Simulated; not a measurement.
# In2Te4K2, BLYP: a self-consistent calculation at fixed positions

Program: an electronic-structure code (development build), plane waves with its own PAW datasets. The cell is strained, with displaced atoms. It was generated, and needn't be a real material.

## Input

Lengths are in Å, energies in eV and positions fractional. Keys for the starting density, mixing and convergence are left out.

```yaml
crystal:
  lattice:
    - [-4.262323, 4.208017, 3.679057]
    - [4.145961, -4.225253, 3.564774]
    - [4.291328, 4.254258, -3.698928]
  atoms:
    - { symbol: In, position: [0.738153, 0.237104, 0.495638] }
    - { symbol: In, position: [0.261695, 0.772207, 0.509592] }
    - { symbol: Te, position: [0.688416, 0.197053, 0.86579] }
    - { symbol: Te, position: [0.177067, 0.323619, 0.497961] }
    - { symbol: Te, position: [0.325382, 0.828536, 0.146983] }
    - { symbol: Te, position: [0.806035, 0.670355, 0.496203] }
    - { symbol: K, position: [0.247547, 0.265676, 0.005011] }
    - { symbol: K, position: [0.748352, 0.744185, 0.990108] }
kpoints:
  mp_grid: { grid: [4, 4, 3], shift: [0.5, 0.0, 0.0] }
magnetization:
  spin_polarized: false
scf:
  occupations: { method: gaussian, width: 0.1331 }
  lower_state_search: "off"
hamiltonian:
  pseudopotentials: { kind: paw }
  xc: blyp
basis:
  ecutwfc: 420
```

## Result

- Free energy: -42308.6597 eV per cell, -5288.5825 eV per atom (its zero depends on the PAW datasets)
- Energy extrapolated to zero smearing: -42308.6597 eV per cell
- Valence electrons: 108
- k-points at the start of the run: 24
- Spin: not polarised

Electrons near each atom are the smooth valence density's integral over a sphere (radii in Å: In 1.40, Te 1.40, K 1.40). The spheres may overlap, only waves up to 11 Å⁻¹ are summed, and the values aren't ionic charges.

| Atom | Electrons |
|---|---|
| In 1 | 11.52 |
| In 2 | 11.46 |
| Te 3 | 14.21 |
| Te 4 | 14.18 |
| Te 5 | 14.23 |
| Te 6 | 14.18 |
| K 7 | 7.85 |
| K 8 | 7.85 |

Long-wave Fourier components of the smooth valence density, as the integral over the cell of the density times exp(-iG·r), in electrons:

| h k l | d, Å | Re | Im |
|---|---|---|---|
| 0 0 1 | 5.994 | -17.2 | -0.61 |
| 1 -1 0 | 5.954 | -17.2 | -0.43 |
| 1 0 -1 | 5.583 | 2.40 | -0.41 |
| 0 1 -1 | 5.514 | -1.56 | 0.53 |
| 1 0 0 | 5.489 | -2.15 | 1.06 |
| 0 1 0 | 5.409 | -0.34 | -1.14 |
| 1 -1 1 | 4.231 | 1.76 | 0.26 |
| 1 -1 -1 | 4.217 | 1.20 | -0.19 |
| 1 1 -1 | 3.620 | 14.9 | -0.05 |
| 1 0 -2 | 3.397 | 30.1 | 0.88 |
| 0 1 -2 | 3.385 | -29.1 | 0.15 |
| 2 -1 -1 | 3.377 | -27.4 | -1.61 |
| 2 -1 0 | 3.359 | 30.3 | 1.75 |
| 1 0 1 | 3.334 | -26.5 | 1.05 |

This state isn't known to be the ground state.
